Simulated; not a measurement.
# Sr7O5, LDA: a self-consistent calculation at fixed positions

Program: an electronic-structure code (development build), plane waves with its own PAW datasets. The cell is disordered. It was generated, and needn't be a real material.

## Input

Lengths are in Å, energies in eV and positions fractional. Keys for the starting density, mixing and convergence are left out.

```yaml
crystal:
  lattice:
    - [6.814924, -1.157931, -0.4366]
    - [0.013188, 5.935264, 0.532029]
    - [0.693893, 0.380899, 5.755817]
  atoms:
    - { symbol: Sr, position: [0.93229, 0.168207, 0.715711] }
    - { symbol: Sr, position: [0.488612, 0.219065, 0.833708] }
    - { symbol: Sr, position: [0.128796, 0.765338, 0.990565] }
    - { symbol: Sr, position: [0.805636, 0.654363, 0.646653] }
    - { symbol: O, position: [0.07566, 0.450781, 0.38257] }
    - { symbol: O, position: [0.342211, 0.910209, 0.645586] }
    - { symbol: O, position: [0.874928, 0.489073, 0.245036] }
    - { symbol: O, position: [0.098096, 0.741015, 0.403639] }
    - { symbol: O, position: [0.717735, 0.454801, 0.03911] }
    - { symbol: Sr, position: [0.410972, 0.630987, 0.412938] }
    - { symbol: Sr, position: [0.755224, 0.050139, 0.237635] }
    - { symbol: Sr, position: [0.240651, 0.14035, 0.311668] }
kpoints:
  mp_grid: { grid: [3, 3, 3], shift: [0.0, 0.0, 0.5] }
magnetization:
  spin_polarized: false
scf:
  occupations: { method: fermi_dirac }
  lower_state_search: "off"
hamiltonian:
  pseudopotentials: { kind: paw }
  xc: lda
basis:
  ecutwfc: 420
```

## Result

- Free energy: -26880.2458 eV per cell, -2240.0205 eV per atom (its zero depends on the PAW datasets)
- Energy extrapolated to zero smearing: -26880.1225 eV per cell
- Valence electrons: 100
- k-points at the start of the run: 14
- Spin: not polarised

Electrons near each atom are the smooth valence density's integral over a sphere (radii in Å: Sr 1.40, O 0.95). The spheres may overlap, only waves up to 11 Å⁻¹ are summed, and the values aren't ionic charges.

| Atom | Electrons |
|---|---|
| Sr 1 | 8.31 |
| Sr 2 | 8.32 |
| Sr 3 | 8.29 |
| Sr 4 | 8.35 |
| O 5 | 5.62 |
| O 6 | 5.59 |
| O 7 | 5.53 |
| O 8 | 5.63 |
| O 9 | 5.55 |
| Sr 10 | 8.30 |
| Sr 11 | 8.24 |
| Sr 12 | 8.35 |

Long-wave Fourier components of the smooth valence density, as its integral over the cell times exp(-iG·r), in electrons:

| h k l | d, Å | Re | Im |
|---|---|---|---|
| 1 0 0 | 6.808 | 11.0 | -1.02 |
| 0 1 0 | 5.793 | -2.86 | 1.99 |
| 0 0 1 | 5.726 | -10.2 | -7.31 |
| 1 -1 0 | 4.862 | -12.5 | -13.2 |
| 1 0 1 | 4.547 | -6.29 | 1.99 |
| 0 1 1 | 4.454 | 2.91 | -0.49 |
| 1 0 -1 | 4.234 | 0.07 | 15.6 |
| 1 1 0 | 4.067 | 2.60 | -3.87 |
| 1 -1 -1 | 3.875 | -8.10 | -15.5 |
| 0 1 -1 | 3.774 | 0.23 | -14.1 |
| 1 1 1 | 3.595 | 9.09 | 7.86 |
| 1 -1 1 | 3.558 | 4.32 | -8.02 |
| 2 0 0 | 3.404 | -5.87 | 6.16 |
| 2 -1 0 | 3.195 | -7.75 | 4.51 |

This state isn't known to be the ground state.
